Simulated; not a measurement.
# RuNiMn2Eu, a composed functional: a self-consistent calculation at fixed positions

Program: an electronic-structure code (development build), plane waves with its own PAW datasets. The cell is a crystal's, with a point defect. It was generated, and needn't be a real material.

## Input

Lengths are in Å, energies in eV and positions fractional. Keys for the starting density, mixing and convergence are left out.

```yaml
crystal:
  lattice:
    - [4.288151, -0.074498, -0.019664]
    - [-2.208593, 3.595091, -0.059043]
    - [-0.03235, -0.130839, 6.9576]
  atoms:
    - { symbol: Ru, position: [0.298237, 0.636013, 0.599947] }
    - { symbol: Ni, position: [0.697352, 0.365892, 0.382595] }
    - { symbol: Mn, position: [0.616881, 0.289949, 0.744976] }
    - { symbol: Mn, position: [0.350786, 0.713934, 0.273715] }
    - { symbol: Eu, position: [0.98637, 0.014783, 0.998053] }
kpoints:
  mp_grid: { grid: [5, 5, 3], shift: [0.5, 0.5, 0.0] }
magnetization:
  spin_polarized: false
scf:
  occupations: { method: fermi_dirac }
  lower_state_search: "off"
hamiltonian:
  pseudopotentials: { kind: paw }
  xc:
    exchange: { pbe: { weight: 1.0, kappa: 0.875, mu: 0.1318 } }
    correlation: lyp
basis:
  ecutwfc: 420
```

## Result

- Free energy: -27997.6792 eV per cell, -5599.5358 eV per atom (its zero depends on the PAW datasets)
- Energy extrapolated to zero smearing: -27997.1465 eV per cell
- Valence electrons: 81
- k-points at the start of the run: 38
- Spin: not polarised

Electrons near each atom are the smooth valence density's integral over a sphere (radii in Å: Ru 1.40, Ni 1.38, Mn 1.40, Eu 1.40). The spheres may overlap, only waves up to 11 Å⁻¹ are summed, and the values aren't ionic charges.

| Atom | Electrons |
|---|---|
| Ru 1 | 14.98 |
| Ni 2 | 17.45 |
| Mn 3 | 14.39 |
| Mn 4 | 14.50 |
| Eu 5 | 14.74 |

Long-wave Fourier components of the smooth valence density, as its integral over the cell times exp(-iG·r), in electrons:

| h k l | d, Å | Re | Im |
|---|---|---|---|
| 0 0 1 | 6.954 | -11.9 | -2.59 |
| 1 -1 0 | 3.730 | -15.1 | -2.77 |
| 1 0 0 | 3.614 | -12.3 | 2.67 |
| 0 1 0 | 3.554 | -11.4 | -3.59 |
| 0 0 2 | 3.477 | -6.49 | 7.02 |
| 1 -1 1 | 3.302 | 25.3 | 6.43 |
| 1 -1 -1 | 3.272 | 16.5 | -0.68 |
| 1 0 -1 | 3.244 | 18.4 | 0.37 |
| 0 1 -1 | 3.215 | 13.5 | -2.92 |
| 1 0 1 | 3.170 | 15.8 | -0.34 |
| 0 1 1 | 3.117 | 31.5 | 1.63 |
| 1 -1 2 | 2.558 | 30.9 | 0.68 |
| 1 0 -2 | 2.542 | 35.4 | 3.08 |
| 0 1 -2 | 2.534 | -1.75 | 4.04 |

This state isn't known to be the ground state.
